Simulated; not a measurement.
# Ce4N2Br6, r2SCAN: a self-consistent calculation at fixed positions

Program: an electronic-structure code (development build), plane waves with its own PAW datasets. The cell is a slab in vacuum. It was generated, and needn't be a real material.

## Input

Lengths are in Å, energies in eV and positions fractional. Keys for the starting density, mixing and convergence are left out.

```yaml
crystal:
  lattice:
    - [8.625512, 0.0, 0.0]
    - [-2.096062, 5.733438, 0.0]
    - [0.0, 0.0, 21.68710015]
  atoms:
    - { symbol: Ce, position: [0.823346, 0.944661, 0.56123112] }
    - { symbol: Ce, position: [0.374834, 0.724822, 0.60806194] }
    - { symbol: Ce, position: [0.157485, 0.560421, 0.39193806] }
    - { symbol: Ce, position: [0.533564, 0.295061, 0.50591633] }
    - { symbol: "N", position: [0.592668, 0.108462, 0.58343683] }
    - { symbol: "N", position: [0.597647, 0.577532, 0.59006615] }
    - { symbol: Br, position: [0.853103, 0.203927, 0.43879235] }
    - { symbol: Br, position: [0.821245, 0.674127, 0.4444392] }
    - { symbol: Br, position: [0.212082, 0.1295, 0.58411736] }
    - { symbol: Br, position: [0.993753, 0.537884, 0.57937944] }
    - { symbol: Br, position: [0.375147, 0.723232, 0.47734491] }
    - { symbol: Br, position: [0.313734, 0.164525, 0.41396464] }
kpoints:
  mp_grid: { grid: [3, 3, 1], shift: [0.5, 0.5, 0.0] }
magnetization:
  spin_polarized: false
scf:
  occupations: { method: fermi_dirac }
  lower_state_search: standard
hamiltonian:
  pseudopotentials: { kind: paw }
  xc: r2scan
efield:
  axis: 3
  dipole_correction: true
  amplitude: -0.251
basis:
  ecutwfc: 500
```

## Result

- Free energy: -43900.4193 eV per cell, -3658.3683 eV per atom (its zero depends on the PAW datasets)
- Energy extrapolated to zero smearing: -43899.8657 eV per cell
- Valence electrons: 100
- k-points at the start of the run: 5
- Spin: not polarised

Electrons near each atom are the smooth valence density's integral over a sphere (radii in Å: Ce 1.40, N 1.02, Br 1.40). The spheres may overlap, only waves up to 11 Å⁻¹ are summed, and the values aren't ionic charges.

| Atom | Electrons |
|---|---|
| Ce 1 | 9.20 |
| Ce 2 | 9.30 |
| Ce 3 | 9.36 |
| Ce 4 | 9.43 |
| N 5 | 4.71 |
| N 6 | 4.64 |
| Br 7 | 6.18 |
| Br 8 | 6.18 |
| Br 9 | 6.13 |
| Br 10 | 6.11 |
| Br 11 | 6.30 |
| Br 12 | 6.21 |

Long-wave Fourier components of the smooth valence density, as its integral over the cell times exp(-iG·r), in electrons:

| h k l | d, Å | Re | Im |
|---|---|---|---|
| 0 0 1 | 21.687 | -87.1 | 7.48 |
| 0 0 2 | 10.844 | 54.2 | -12.3 |
| 1 0 0 | 8.101 | -7.89 | -3.87 |
| 1 0 1 | 7.589 | 3.58 | -6.43 |
| 1 0 -1 | 7.589 | 11.5 | 8.48 |
| 0 0 3 | 7.229 | -15.4 | 12.7 |
| 1 0 2 | 6.490 | -0.37 | 16.7 |
| 1 0 -2 | 6.490 | -13.2 | -5.66 |
| 0 1 0 | 5.733 | -4.96 | 3.02 |
| 1 -1 0 | 5.691 | -5.60 | 3.80 |
| 0 1 1 | 5.543 | -0.83 | 3.34 |
| 0 1 -1 | 5.543 | 7.75 | -6.24 |
| 1 -1 1 | 5.505 | 2.02 | 0.33 |
| 1 -1 -1 | 5.505 | 5.69 | -4.43 |

This state isn't known to be the ground state.
